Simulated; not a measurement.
# Sn4Ca4Tb4, PBE: a self-consistent calculation at fixed positions

Program: an electronic-structure code (development build), plane waves with its own PAW datasets. The cell is a known structure type with other elements put in, then strained and with its atoms displaced. It was generated, and needn't be a real material.

## Input

Lengths are in Å, energies in eV and positions fractional. Keys for the starting density, mixing and convergence are left out.

```yaml
crystal:
  lattice:
    - [7.465688, 0.017777, 0.002349]
    - [0.011063, 4.679095, 0.018074]
    - [0.00267, 0.033023, 8.525898]
  atoms:
    - { symbol: Sn, position: [0.163298, 0.271874, 0.075347] }
    - { symbol: Sn, position: [0.332972, 0.761262, 0.580513] }
    - { symbol: Sn, position: [0.68638, 0.271335, 0.432695] }
    - { symbol: Sn, position: [0.815564, 0.757432, 0.931326] }
    - { symbol: Ca, position: [0.013198, 0.195842, 0.698403] }
    - { symbol: Ca, position: [0.46732, 0.7204, 0.171931] }
    - { symbol: Ca, position: [0.527252, 0.243057, 0.810628] }
    - { symbol: Ca, position: [0.985745, 0.746411, 0.299971] }
    - { symbol: Tb, position: [0.266815, 0.219115, 0.377693] }
    - { symbol: Tb, position: [0.219481, 0.720977, 0.895313] }
    - { symbol: Tb, position: [0.755281, 0.317913, 0.11676] }
    - { symbol: Tb, position: [0.705862, 0.731138, 0.59942] }
kpoints:
  mp_grid: { grid: [3, 4, 2], shift: [0.0, 0.5, 0.5] }
magnetization:
  spin_polarized: false
scf:
  occupations: { method: fermi_dirac }
  lower_state_search: "off"
hamiltonian:
  pseudopotentials: { kind: paw }
  xc: pbe
basis:
  ecutwfc: 420
```

## Result

- Free energy: -71119.6982 eV per cell, -5926.6415 eV per atom (its zero depends on the PAW datasets)
- Energy extrapolated to zero smearing: -71118.0669 eV per cell
- Valence electrons: 172
- k-points at the start of the run: 12
- Spin: not polarised

Electrons near each atom are the smooth valence density's integral over a sphere (radii in Å: Sn 1.40, Ca 1.40, Tb 1.40). The spheres may overlap, only waves up to 11 Å⁻¹ are summed, and the values aren't ionic charges.

| Atom | Electrons |
|---|---|
| Sn 1 | 12.62 |
| Sn 2 | 12.55 |
| Sn 3 | 12.61 |
| Sn 4 | 12.57 |
| Ca 5 | 8.53 |
| Ca 6 | 8.60 |
| Ca 7 | 8.56 |
| Ca 8 | 8.56 |
| Tb 9 | 17.12 |
| Tb 10 | 17.19 |
| Tb 11 | 17.21 |
| Tb 12 | 17.21 |

Long-wave Fourier components of the smooth valence density, as its integral over the cell times exp(-iG·r), in electrons:

| h k l | d, Å | Re | Im |
|---|---|---|---|
| 0 0 1 | 8.526 | 2.19 | -2.11 |
| 1 0 0 | 7.466 | -2.06 | 0.99 |
| 1 0 1 | 5.618 | 14.1 | -4.12 |
| 1 0 -1 | 5.615 | 15.8 | 0.08 |
| 0 1 0 | 4.679 | -8.32 | 1.79 |
| 0 0 2 | 4.263 | 14.9 | -2.41 |
| 0 1 1 | 4.115 | -36.3 | 6.22 |
| 0 1 -1 | 4.088 | 19.2 | -3.85 |
| 1 1 0 | 3.973 | 3.01 | -9.63 |
| 1 -1 0 | 3.956 | 1.46 | -5.84 |
| 2 0 0 | 3.733 | -48.4 | -8.04 |
| 1 0 2 | 3.703 | 19.5 | 9.03 |
| 1 0 -2 | 3.701 | -24.2 | -1.05 |
| 1 1 1 | 3.611 | 4.46 | 9.84 |

This state isn't known to be the ground state.
